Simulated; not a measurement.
# S6Tl6B2, LDA: a self-consistent calculation at fixed positions

Program: an electronic-structure code (development build), plane waves with its own PAW datasets. The cell is a known structure type with other elements put in, at an estimated volume, with no exact symmetry. It was generated, and needn't be a real material. It carries a charge of -2 e.

## Input

Lengths are in Å, energies in eV and positions fractional. Keys for the starting density, mixing and convergence are left out.

```yaml
crystal:
  lattice:
    - [5.66242124, -0.10779589, 0.04012344]
    - [-0.19204938, 9.90795068, 0.14335311]
    - [-0.93524776, 0.11661889, 6.79367778]
  atoms:
    - { symbol: S, position: [0.672323, 0.236777, 0.467765] }
    - { symbol: S, position: [0.327994, 0.7506, 0.564944] }
    - { symbol: Tl, position: [0.730515, 0.565113, 0.329393] }
    - { symbol: Tl, position: [0.233593, 0.087451, 0.661251] }
    - { symbol: Tl, position: [0.249072, 0.446038, 0.671347] }
    - { symbol: Tl, position: [0.712769, 0.96364, 0.31258] }
    - { symbol: B, position: [0.40732, 0.233609, 0.24735] }
    - { symbol: B, position: [0.618465, 0.741503, 0.758012] }
    - { symbol: S, position: [0.273304, 0.065058, 0.178301] }
    - { symbol: S, position: [0.754538, 0.57773, 0.877265] }
    - { symbol: S, position: [0.75854, 0.90974, 0.820333] }
    - { symbol: S, position: [0.253169, 0.415569, 0.146388] }
    - { symbol: Tl, position: [0.862364, 0.249665, 0.98065] }
    - { symbol: Tl, position: [0.185977, 0.756512, 0.016968] }
kpoints:
  mp_grid: { grid: [3, 2, 3], shift: [0.5, 0.0, 0.0] }
magnetization:
  spin_polarized: false
scf:
  occupations: { method: gaussian, width: 0.0116 }
  lower_state_search: "off"
hamiltonian:
  pseudopotentials: { kind: paw }
  xc: lda
total_charge: -2
basis:
  ecutwfc: 420
```

## Result

- Free energy: -72385.7921 eV per cell, -5170.4137 eV per atom (its zero depends on the PAW datasets)
- Energy extrapolated to zero smearing: -72385.7916 eV per cell
- Valence electrons: 122
- k-points at the start of the run: 10
- Spin: not polarised

Electrons near each atom are the smooth valence density's integral over a sphere (radii in Å: S 1.32, Tl 1.40, B 1.15). The spheres may overlap, only waves up to 11 Å⁻¹ are summed, and the values aren't ionic charges.

| Atom | Electrons |
|---|---|
| S 1 | 5.27 |
| S 2 | 5.26 |
| Tl 3 | 11.19 |
| Tl 4 | 11.19 |
| Tl 5 | 11.20 |
| Tl 6 | 11.24 |
| B 7 | 2.80 |
| B 8 | 2.93 |
| S 9 | 5.42 |
| S 10 | 5.32 |
| S 11 | 5.38 |
| S 12 | 5.23 |
| Tl 13 | 11.23 |
| Tl 14 | 11.21 |

Long-wave Fourier components of the smooth valence density, as the integral over the cell of the density times exp(-iG·r), in electrons:

| h k l | d, Å | Re | Im |
|---|---|---|---|
| 0 1 0 | 9.899 | 0.83 | -2.20 |
| 0 0 1 | 6.798 | 2.95 | -0.08 |
| 0 1 1 | 5.682 | -0.16 | -0.12 |
| 1 0 0 | 5.612 | -0.18 | -1.63 |
| 0 1 -1 | 5.529 | -2.26 | 4.93 |
| 1 -1 0 | 4.956 | 0.30 | 4.23 |
| 0 2 0 | 4.950 | 4.64 | -5.03 |
| 1 1 0 | 4.812 | -1.95 | -2.67 |
| 1 0 -1 | 4.630 | -3.16 | -4.84 |
| 1 -1 -1 | 4.274 | -4.38 | -2.86 |
| 1 1 -1 | 4.119 | 7.28 | -2.92 |
| 1 0 1 | 4.078 | 29.9 | 4.95 |
| 0 2 1 | 4.058 | -18.8 | -0.59 |
| 0 2 -1 | 3.947 | -16.0 | 9.22 |

This state isn't known to be the ground state.
